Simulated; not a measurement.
# Hf8Se20Ir4, a composed functional: a self-consistent calculation at fixed positions

Program: an electronic-structure code (development build), plane waves with its own PAW datasets. The cell is a slab in vacuum. It was generated, and needn't be a real material.

## Input

Lengths are in Å, energies in eV and positions fractional. Keys for the starting density, mixing and convergence are left out.

```yaml
crystal:
  lattice:
    - [3.502292, 0.0, 0.0]
    - [1.875492, 6.342036, 0.0]
    - [0.0, 0.0, 46.68304705]
  atoms:
    - { symbol: Hf, position: [0.859375, 0.566567, 0.46397564] }
    - { symbol: Hf, position: [0.936706, 0.570506, 0.79567416] }
    - { symbol: Hf, position: [0.325509, 0.474445, 0.29147925] }
    - { symbol: Hf, position: [0.467181, 0.460255, 0.62980862] }
    - { symbol: Hf, position: [0.325737, 0.457717, 0.20334891] }
    - { symbol: Hf, position: [0.417567, 0.46399, 0.5377054] }
    - { symbol: Hf, position: [0.761758, 0.591607, 0.37225879] }
    - { symbol: Hf, position: [0.876586, 0.595825, 0.69929265] }
    - { symbol: Se, position: [0.90674, 0.357171, 0.41745052] }
    - { symbol: Se, position: [0.059442, 0.337819, 0.751139] }
    - { symbol: Se, position: [0.238634, 0.648408, 0.24950613] }
    - { symbol: Se, position: [0.306138, 0.690027, 0.5823136] }
    - { symbol: Se, position: [0.458551, 0.288874, 0.48375379] }
    - { symbol: Se, position: [0.711011, 0.277244, 0.81792105] }
    - { symbol: Se, position: [0.732225, 0.70873, 0.31439152] }
    - { symbol: Se, position: [0.812369, 0.75701, 0.652632] }
    - { symbol: Se, position: [0.690978, 0.709766, 0.18207895] }
    - { symbol: Se, position: [0.76789, 0.719182, 0.51479049] }
    - { symbol: Se, position: [0.369617, 0.296282, 0.34793041] }
    - { symbol: Se, position: [0.592407, 0.296643, 0.68376286] }
    - { symbol: Se, position: [0.188463, 0.852599, 0.4518933] }
    - { symbol: Se, position: [0.40137, 0.8683, 0.78607113] }
    - { symbol: Se, position: [0.007788, 0.141963, 0.28681371] }
    - { symbol: Se, position: [0.135531, 0.182061, 0.62435273] }
    - { symbol: Se, position: [0.970574, 0.167865, 0.20725226] }
    - { symbol: Se, position: [0.057504, 0.150239, 0.54191591] }
    - { symbol: Se, position: [0.184632, 0.852927, 0.37542988] }
    - { symbol: Se, position: [0.268124, 0.866977, 0.71597981] }
    - { symbol: Ir, position: [0.349922, 0.591651, 0.41589359] }
    - { symbol: Ir, position: [0.433441, 0.620068, 0.74967712] }
    - { symbol: Ir, position: [0.832156, 0.417365, 0.25538008] }
    - { symbol: Ir, position: [0.979328, 0.430696, 0.58436781] }
kpoints:
  mp_grid: { grid: [5, 3, 1], shift: [0.0, 0.5, 0.0] }
magnetization:
  spin_polarized: false
scf:
  occupations: { method: fermi_dirac, width: 0.0481 }
  lower_state_search: "off"
hamiltonian:
  pseudopotentials: { kind: paw }
  xc: { exchange: r2scan, correlation: pbe }
efield:
  axis: 3
  dipole_correction: true
  amplitude: -0.013
basis:
  ecutwfc: 500
```

## Result

- Free energy: -283208.8929 eV per cell, -8850.2779 eV per atom (its zero depends on the PAW datasets)
- Energy extrapolated to zero smearing: -283208.8174 eV per cell
- Valence electrons: 596
- k-points at the start of the run: 8
- Spin: not polarised

Electrons near each atom are the smooth valence density's integral over a sphere (radii in Å: Hf 1.40, Se 1.40, Ir 1.40). The spheres may overlap, only waves up to 11 Å⁻¹ are summed, and the values aren't ionic charges.

| Atom | Electrons |
|---|---|
| Hf 1 | 24.24 |
| Hf 2 | 24.20 |
| Hf 3 | 24.70 |
| Hf 4 | 24.17 |
| Hf 5 | 24.18 |
| Hf 6 | 24.18 |
| Hf 7 | 24.43 |
| Hf 8 | 24.21 |
| Se 9 | 15.78 |
| Se 10 | 15.20 |
| Se 11 | 15.97 |
| Se 12 | 15.44 |
| Se 13 | 15.18 |
| Se 14 | 14.99 |
| Se 15 | 15.26 |
| Se 16 | 15.28 |
| Se 17 | 15.12 |
| Se 18 | 15.28 |
| Se 19 | 15.00 |
| Se 20 | 15.19 |
| Se 21 | 15.32 |
| Se 22 | 15.39 |
| Se 23 | 15.23 |
| Se 24 | 15.34 |
| Se 25 | 15.18 |
| Se 26 | 15.07 |
| Se 27 | 15.45 |
| Se 28 | 15.49 |
| Ir 29 | 16.73 |
| Ir 30 | 16.48 |
| Ir 31 | 16.77 |
| Ir 32 | 16.33 |

Long-wave Fourier components of the smooth valence density, as its integral over the cell times exp(-iG·r), in electrons:

| h k l | d, Å | Re | Im |
|---|---|---|---|
| 0 0 1 | 46.683 | -246 | -0.45 |
| 0 0 2 | 23.341 | -127 | -1.58 |
| 0 0 3 | 15.561 | -0.28 | -0.24 |
| 0 0 4 | 11.671 | 68.8 | 3.22 |
| 0 0 5 | 9.337 | 51.2 | -4.13 |
| 0 0 6 | 7.780 | -4.73 | 5.18 |
| 0 0 7 | 6.669 | -37.0 | 4.23 |
| 0 1 0 | 6.342 | -208 | 26.8 |
| 0 1 1 | 6.284 | 80.5 | -1.62 |
| 0 1 -1 | 6.284 | 96.3 | -26.5 |
| 0 1 2 | 6.120 | 21.2 | -3.84 |
| 0 1 -2 | 6.120 | 61.0 | -8.66 |
| 0 1 3 | 5.873 | 62.9 | -5.36 |
| 0 1 -3 | 5.873 | -58.6 | 22.1 |

This state isn't known to be the ground state.
